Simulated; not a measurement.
# Ta2Se4, PBE: a self-consistent calculation at fixed positions

Program: an electronic-structure code (development build), plane waves with its own PAW datasets. The cell is a known structure type with other elements put in, then strained and with its atoms displaced. It was generated, and needn't be a real material.

## Input

Lengths are in Å, energies in eV and positions fractional. Keys for the starting density, mixing and convergence are left out.

```yaml
crystal:
  lattice:
    - [3.557784, -0.012519, -0.017957]
    - [-1.789733, 2.926636, 0.082634]
    - [-0.065547, 0.310458, 13.004234]
  atoms:
    - { symbol: Ta, position: [0.994549, 0.000182, 0.248916] }
    - { symbol: Ta, position: [0.031655, 0.015358, 0.756894] }
    - { symbol: Se, position: [0.328739, 0.644453, 0.122037] }
    - { symbol: Se, position: [0.63352, 0.307885, 0.624714] }
    - { symbol: Se, position: [0.321396, 0.667146, 0.376023] }
    - { symbol: Se, position: [0.663406, 0.310471, 0.878446] }
kpoints:
  mp_grid: { grid: [6, 6, 2], shift: [0.0, 0.5, 0.0] }
magnetization:
  spin_polarized: false
scf:
  occupations: { method: fermi_dirac }
  lower_state_search: "off"
hamiltonian:
  pseudopotentials: { kind: paw }
  xc: pbe
basis:
  ecutwfc: 420
```

## Result

- Free energy: -41745.3706 eV per cell, -6957.5618 eV per atom (its zero depends on the PAW datasets)
- Energy extrapolated to zero smearing: -41745.2967 eV per cell
- Valence electrons: 90
- k-points at the start of the run: 36
- Spin: not polarised

Electrons near each atom are the smooth valence density's integral over a sphere (radii in Å: Ta 1.40, Se 1.40). The spheres may overlap, only waves up to 11 Å⁻¹ are summed, and the values aren't ionic charges.

| Atom | Electrons |
|---|---|
| Ta 1 | 11.27 |
| Ta 2 | 11.26 |
| Se 3 | 15.18 |
| Se 4 | 15.11 |
| Se 5 | 15.15 |
| Se 6 | 15.23 |

Long-wave Fourier components of the smooth valence density, as its integral over the cell times exp(-iG·r), in electrons:

| h k l | d, Å | Re | Im |
|---|---|---|---|
| 0 0 1 | 12.992 | 0.97 | 0.00 |
| 0 0 2 | 6.496 | -20.4 | 0.79 |
| 0 0 3 | 4.331 | -0.43 | 0.02 |
| 0 0 4 | 3.248 | -31.5 | -0.68 |
| 1 -1 0 | 3.047 | -9.04 | 0.14 |
| 1 0 0 | 3.028 | -9.88 | -3.08 |
| 1 -1 -1 | 2.989 | -26.6 | 2.07 |
| 1 0 1 | 2.961 | -23.0 | -1.24 |
| 1 -1 1 | 2.944 | 27.0 | 0.61 |
| 1 0 -1 | 2.938 | 24.9 | 3.25 |
| 0 1 0 | 2.918 | -7.08 | -2.85 |
| 0 1 1 | 2.877 | 25.8 | 2.17 |
| 0 1 -1 | 2.817 | -27.0 | -3.43 |
| 1 -1 -2 | 2.795 | -12.4 | 3.26 |

This state isn't known to be the ground state.
